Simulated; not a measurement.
# In4S6, HSE06: a self-consistent calculation at fixed positions

Program: an electronic-structure code (development build), plane waves with its own PAW datasets. The cell is a known structure type with other elements put in, at an estimated volume. It was generated, and needn't be a real material.

## Input

Lengths are in Å, energies in eV and positions fractional. Keys for the starting density, mixing and convergence are left out.

```yaml
crystal:
  lattice:
    - [6.782672, 0.0, 0.0]
    - [-3.391336, 5.873966, 0.0]
    - [-3.391336, 1.957985, 6.091847]
  atoms:
    - { symbol: In, position: [0.35007, 0.64993, 0.05021] }
    - { symbol: In, position: [0.14993, 0.85007, 0.44979] }
    - { symbol: In, position: [0.64993, 0.35007, 0.94979] }
    - { symbol: In, position: [0.85007, 0.14993, 0.55021] }
    - { symbol: S, position: [0.5526, 0.75, 0.75] }
    - { symbol: S, position: [0.25, 0.0526, 0.75] }
    - { symbol: S, position: [0.9474, 0.4474, 0.75] }
    - { symbol: S, position: [0.4474, 0.25, 0.25] }
    - { symbol: S, position: [0.75, 0.9474, 0.25] }
    - { symbol: S, position: [0.0526, 0.5526, 0.25] }
kpoints:
  mp_grid: { grid: [2, 2, 2], shift: [0, 0, 0] }
magnetization:
  spin_polarized: false
scf:
  occupations: { method: fermi_dirac, width: 0.1345 }
hamiltonian:
  pseudopotentials: { kind: paw }
  xc: hse06
basis:
  ecutwfc: 420
```

## Result

The hybrid ran on the mesh above. Its free energy and density were then corrected to a 3×3×3 mesh, by adding the change that a PBE run showed between the two meshes.

- Free energy: -27827.9137 eV per cell, -2782.7914 eV per atom (its zero depends on the PAW datasets)
- Valence electrons: 88
- k-points at the start of the run: 4
- Spin: not polarised

Electrons near each atom are the smooth valence density's integral over a sphere (radii in Å: In 1.40, S 1.32). The spheres may overlap, only waves up to 11 Å⁻¹ are summed, and the values aren't ionic charges.

| Atom | Electrons |
|---|---|
| In 1 | 11.22 |
| In 2 | 11.22 |
| In 3 | 11.22 |
| In 4 | 11.22 |
| S 5 | 5.28 |
| S 6 | 5.28 |
| S 7 | 5.28 |
| S 8 | 5.28 |
| S 9 | 5.28 |
| S 10 | 5.28 |

Long-wave Fourier components of the smooth valence density, as its integral over the cell times exp(-iG·r), in electrons:

| h k l | d, Å | Re | Im |
|---|---|---|---|
| 0 1 1 | 4.941 | -15.6 | 0.00 |
| 1 0 -1 | 4.941 | -15.6 | 0.00 |
| 1 -1 0 | 4.941 | -15.6 | 0.00 |
| 1 -1 -2 | 3.606 | -25.2 | 0.00 |
| 0 1 -1 | 3.606 | -25.2 | 0.00 |
| 1 0 1 | 3.606 | -25.2 | 0.00 |
| 1 1 0 | 3.391 | 23.8 | 0.00 |
| 1 -2 -1 | 3.391 | 23.8 | 0.00 |
| 2 -1 -1 | 3.391 | 23.8 | 0.00 |
| 0 0 2 | 3.046 | 8.40 | 0.00 |
| 1 1 1 | 2.963 | 12.9 | 0.00 |
| 1 1 -1 | 2.963 | -12.9 | 0.00 |
| 1 -2 0 | 2.963 | 12.9 | 0.00 |
| 1 -2 -2 | 2.963 | -12.9 | 0.00 |

This state isn't known to be the ground state.
